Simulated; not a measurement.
# Co2Nb2Sn2La2Si4Al2, r2SCAN: a self-consistent calculation at fixed positions

Program: an electronic-structure code (development build), plane waves with its own PAW datasets. The cell is a stack of two films. It was generated, and needn't be a real material.

## Input

Lengths are in Å, energies in eV and positions fractional. Keys for the starting density, mixing and convergence are left out.

```yaml
crystal:
  lattice:
    - [4.184145, 0.042944, -0.006734]
    - [2.054881, -3.436947, -0.021268]
    - [-0.030001, 0.092087, 19.389395]
  atoms:
    - { symbol: Co, position: [0.433625, 0.162198, 0.138268] }
    - { symbol: Co, position: [0.724152, 0.46321, 0.323249] }
    - { symbol: Nb, position: [0.07091, 0.797579, 0.090157] }
    - { symbol: Nb, position: [0.394815, 0.173997, 0.282454] }
    - { symbol: Sn, position: [0.718077, 0.510173, 0.043379] }
    - { symbol: Sn, position: [0.07542, 0.792993, 0.233624] }
    - { symbol: La, position: [0.687105, 0.869128, 0.790552] }
    - { symbol: La, position: [0.697425, 0.885454, 0.559323] }
    - { symbol: Si, position: [0.030706, 0.164891, 0.669513] }
    - { symbol: Si, position: [0.368019, 0.5594, 0.684172] }
    - { symbol: Si, position: [0.02407, 0.237232, 0.890183] }
    - { symbol: Si, position: [0.335684, 0.572181, 0.456561] }
    - { symbol: Al, position: [0.995144, 0.255832, 0.421074] }
    - { symbol: Al, position: [0.369559, 0.551787, 0.923757] }
kpoints:
  mp_grid: { grid: [5, 5, 1], shift: [0.5, 0.0, 0.5] }
magnetization:
  spin_polarized: false
scf:
  occupations: { method: fermi_dirac }
  lower_state_search: "off"
hamiltonian:
  pseudopotentials: { kind: paw }
  xc: r2scan
basis:
  ecutwfc: 500
```

## Result

- Free energy: -47631.0440 eV per cell, -3402.2174 eV per atom (its zero depends on the PAW datasets)
- Energy extrapolated to zero smearing: -47630.9249 eV per cell
- Valence electrons: 132
- k-points at the start of the run: 13
- Spin: not polarised

Electrons near each atom are the smooth valence density's integral over a sphere (radii in Å: Co 1.39, Nb 1.40, Sn 1.40, La 1.40, Si 1.40, Al 1.40). The spheres may overlap, only waves up to 11 Å⁻¹ are summed, and the values aren't ionic charges.

| Atom | Electrons |
|---|---|
| Co 1 | 16.79 |
| Co 2 | 17.02 |
| Nb 3 | 11.75 |
| Nb 4 | 11.77 |
| Sn 5 | 12.72 |
| Sn 6 | 12.75 |
| La 7 | 8.26 |
| La 8 | 8.22 |
| Si 9 | 3.63 |
| Si 10 | 3.63 |
| Si 11 | 3.52 |
| Si 12 | 3.45 |
| Al 13 | 2.46 |
| Al 14 | 2.22 |

Long-wave Fourier components of the smooth valence density, as its integral over the cell times exp(-iG·r), in electrons:

| h k l | d, Å | Re | Im |
|---|---|---|---|
| 0 0 1 | 19.389 | 14.8 | -42.2 |
| 0 0 2 | 9.694 | -19.4 | -16.7 |
| 0 0 3 | 6.463 | 4.35 | -3.52 |
| 0 0 4 | 4.847 | -1.87 | -32.1 |
| 0 0 5 | 3.878 | -22.0 | -0.56 |
| 1 0 0 | 3.613 | -9.31 | 10.3 |
| 1 0 1 | 3.554 | -4.61 | -0.77 |
| 1 0 -1 | 3.551 | 6.21 | -9.73 |
| 1 1 0 | 3.546 | -5.39 | 4.19 |
| 1 1 -1 | 3.494 | -4.53 | 7.24 |
| 1 1 1 | 3.484 | 3.53 | 1.30 |
| 0 1 0 | 3.458 | -2.60 | -0.05 |
| 0 1 -1 | 3.410 | 10.3 | -5.29 |
| 0 1 1 | 3.398 | -7.29 | 6.30 |

This state isn't known to be the ground state.
